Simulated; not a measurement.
# O6NbLaBa2, PBE: a self-consistent calculation at fixed positions

Program: an electronic-structure code (development build), plane waves with its own PAW datasets. The cell matches entry 1528503 of the Crystallography Open Database, at 0.979 times its volume per atom.

## Input

Lengths are in Å, energies in eV and positions fractional. Keys for the starting density, mixing and convergence are left out.

```yaml
crystal:
  lattice:
    - [3.024683, 3.024236, 4.27166]
    - [3.024683, -3.024236, 4.27166]
    - [3.076576, 3.024236, -4.27166]
  atoms:
    - { symbol: O, position: [0.28, 0.582, 0.302] }
    - { symbol: O, position: [0.72, 0.418, 0.698] }
    - { symbol: Nb, position: [0.5, 0.5, 1.0] }
    - { symbol: La, position: [0.0, 0.5, 0.5] }
    - { symbol: Ba, position: [0.7516, 0.9953, 0.2437] }
    - { symbol: Ba, position: [0.2484, 0.0047, 0.7563] }
    - { symbol: O, position: [0.271, 0.963, 0.192] }
    - { symbol: O, position: [0.229, 0.537, 0.808] }
    - { symbol: O, position: [0.729, 0.037, 0.808] }
    - { symbol: O, position: [0.771, 0.463, 0.192] }
kpoints:
  mp_grid: { grid: [4, 4, 4], shift: [0.5, 0.5, 0.5] }
magnetization:
  spin_polarized: false
scf:
  occupations: { method: fermi_dirac }
  lower_state_search: "off"
hamiltonian:
  pseudopotentials: { kind: paw }
  xc: pbe
basis:
  ecutwfc: 420
```

## Result

- Free energy: -26120.6390 eV per cell, -2612.0639 eV per atom (its zero depends on the PAW datasets)
- Energy extrapolated to zero smearing: -26120.6390 eV per cell
- Valence electrons: 80
- k-points at the start of the run: 22
- Spin: not polarised

Electrons near each atom are the smooth valence density's integral over a sphere (radii in Å: O 0.95, Nb 1.40, La 1.40, Ba 1.40). The spheres may overlap, only waves up to 11 Å⁻¹ are summed, and the values aren't ionic charges.

| Atom | Electrons |
|---|---|
| O 1 | 5.73 |
| O 2 | 5.73 |
| Nb 3 | 12.13 |
| La 4 | 8.45 |
| Ba 5 | 7.38 |
| Ba 6 | 7.38 |
| O 7 | 5.72 |
| O 8 | 5.72 |
| O 9 | 5.72 |
| O 10 | 5.72 |

Long-wave Fourier components of the smooth valence density, as its integral over the cell times exp(-iG·r), in electrons:

| h k l | d, Å | Re | Im |
|---|---|---|---|
| 0 0 1 | 4.979 | 7.29 | 0.00 |
| 1 1 0 | 4.951 | 11.6 | 0.00 |
| 1 0 0 | 4.936 | -4.34 | 0.00 |
| 0 1 -1 | 4.936 | -4.34 | 0.00 |
| 0 1 0 | 4.295 | -13.4 | 0.00 |
| 1 0 1 | 4.295 | -13.4 | 0.00 |
| 1 1 -1 | 4.272 | 14.8 | 0.00 |
| 1 1 1 | 3.051 | 6.21 | 0.00 |
| 0 1 -2 | 3.035 | -8.80 | 0.00 |
| 1 0 -1 | 3.035 | -8.80 | 0.00 |
| 1 -1 1 | 3.024 | 8.62 | 0.00 |
| 2 1 0 | 3.022 | -12.1 | 0.00 |
| 1 2 -1 | 3.022 | -12.1 | 0.00 |
| 0 1 1 | 2.599 | 4.03 | 0.00 |

This state isn't known to be the ground state.
